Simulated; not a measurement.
# Mn4Pt8O15, a composed functional: a self-consistent calculation at fixed positions

Program: an electronic-structure code (development build), plane waves with its own PAW datasets. The cell is a crystal's, with a point defect. It was generated, and needn't be a real material.

## Input

Lengths are in Å, energies in eV and positions fractional. Keys for the starting density, mixing and convergence are left out.

```yaml
crystal:
  lattice:
    - [-4.239439, 8.737292, 4.412304]
    - [4.31916, 0.152635, 4.186754]
    - [4.437756, 4.450785, 0.034039]
  atoms:
    - { symbol: Mn, position: [0.991602, 0.993871, 0.010153] }
    - { symbol: Mn, position: [0.501743, 0.525797, 0.001592] }
    - { symbol: Mn, position: [0.114483, 0.344906, 0.258496] }
    - { symbol: Mn, position: [0.622632, 0.876548, 0.241513] }
    - { symbol: Pt, position: [0.321822, 0.941242, 0.622574] }
    - { symbol: Pt, position: [0.808094, 0.43254, 0.629974] }
    - { symbol: Pt, position: [0.062271, 0.695337, 0.626225] }
    - { symbol: Pt, position: [0.571144, 0.204091, 0.610748] }
    - { symbol: Pt, position: [0.306473, 0.958259, 0.10767] }
    - { symbol: Pt, position: [0.819118, 0.441933, 0.123008] }
    - { symbol: Pt, position: [0.302002, 0.457334, 0.620056] }
    - { symbol: Pt, position: [0.824539, 0.91567, 0.662913] }
    - { symbol: O, position: [0.674173, 0.079042, 0.371907] }
    - { symbol: O, position: [0.18923, 0.034933, 0.876198] }
    - { symbol: O, position: [0.67827, 0.577511, 0.870696] }
    - { symbol: O, position: [0.195373, 0.577564, 0.873145] }
    - { symbol: O, position: [0.687966, 0.056421, 0.900762] }
    - { symbol: O, position: [0.446853, 0.818735, 0.848111] }
    - { symbol: O, position: [0.9336, 0.294606, 0.875059] }
    - { symbol: O, position: [0.433357, 0.818834, 0.372028] }
    - { symbol: O, position: [0.945811, 0.310013, 0.357537] }
    - { symbol: O, position: [0.447185, 0.333323, 0.874123] }
    - { symbol: O, position: [0.940336, 0.807844, 0.879084] }
    - { symbol: O, position: [0.183226, 0.061131, 0.366685] }
    - { symbol: O, position: [0.694794, 0.543308, 0.378467] }
    - { symbol: O, position: [0.435926, 0.318343, 0.364937] }
    - { symbol: O, position: [0.947333, 0.803773, 0.377237] }
kpoints:
  mp_grid: { grid: [2, 4, 4], shift: [0.0, 0.0, 0.5] }
magnetization:
  spin_polarized: false
scf:
  occupations: { method: cold, width: 0.1321 }
  lower_state_search: "off"
hamiltonian:
  pseudopotentials: { kind: paw }
  xc:
    exchange: { pbe: { weight: 1.0, kappa: 0.598, mu: 0.2476 } }
    correlation: pbe
total_charge: -1
basis:
  ecutwfc: 420
```

## Result

- Free energy: -124538.2327 eV per cell, -4612.5271 eV per atom (its zero depends on the PAW datasets)
- Energy extrapolated to zero smearing: -124538.2277 eV per cell
- Valence electrons: 295
- k-points at the start of the run: 16
- Spin: not polarised

Electrons near each atom are the smooth valence density's integral over a sphere (radii in Å: Mn 1.40, Pt 1.40, O 0.95). The spheres may overlap, only waves up to 11 Å⁻¹ are summed, and the values aren't ionic charges.

| Atom | Electrons |
|---|---|
| Mn 1 | 15.65 |
| Mn 2 | 16.18 |
| Mn 3 | 15.83 |
| Mn 4 | 15.53 |
| Pt 5 | 17.21 |
| Pt 6 | 17.07 |
| Pt 7 | 17.09 |
| Pt 8 | 17.18 |
| Pt 9 | 16.98 |
| Pt 10 | 17.14 |
| Pt 11 | 16.95 |
| Pt 12 | 17.18 |
| O 13 | 5.62 |
| O 14 | 5.64 |
| O 15 | 5.67 |
| O 16 | 5.65 |
| O 17 | 5.71 |
| O 18 | 5.75 |
| O 19 | 5.70 |
| O 20 | 5.65 |
| O 21 | 5.73 |
| O 22 | 5.59 |
| O 23 | 5.76 |
| O 24 | 5.74 |
| O 25 | 5.73 |
| O 26 | 5.66 |
| O 27 | 5.66 |

Long-wave Fourier components of the smooth valence density, as its integral over the cell times exp(-iG·r), in electrons:

| h k l | d, Å | Re | Im |
|---|---|---|---|
| 1 0 0 | 10.025 | 0.14 | 6.37 |
| 0 1 1 | 5.281 | -8.08 | 0.09 |
| 1 0 1 | 5.261 | 4.29 | 1.77 |
| 1 1 1 | 5.069 | -24.3 | -8.86 |
| 0 1 0 | 5.035 | 5.67 | 1.03 |
| 0 0 1 | 5.016 | -8.56 | 20.4 |
| 2 0 0 | 5.013 | -8.29 | 18.6 |
| 1 -1 0 | 4.838 | -9.90 | -21.1 |
| 2 0 1 | 4.367 | -6.38 | -5.97 |
| 1 -1 -1 | 4.356 | 5.26 | 9.24 |
| 1 1 0 | 4.224 | 3.32 | -9.06 |
| 2 1 1 | 4.020 | -8.20 | 4.99 |
| 1 0 -1 | 3.976 | 0.38 | 0.09 |
| 2 -1 0 | 3.895 | 4.32 | -5.82 |

This state isn't known to be the ground state.
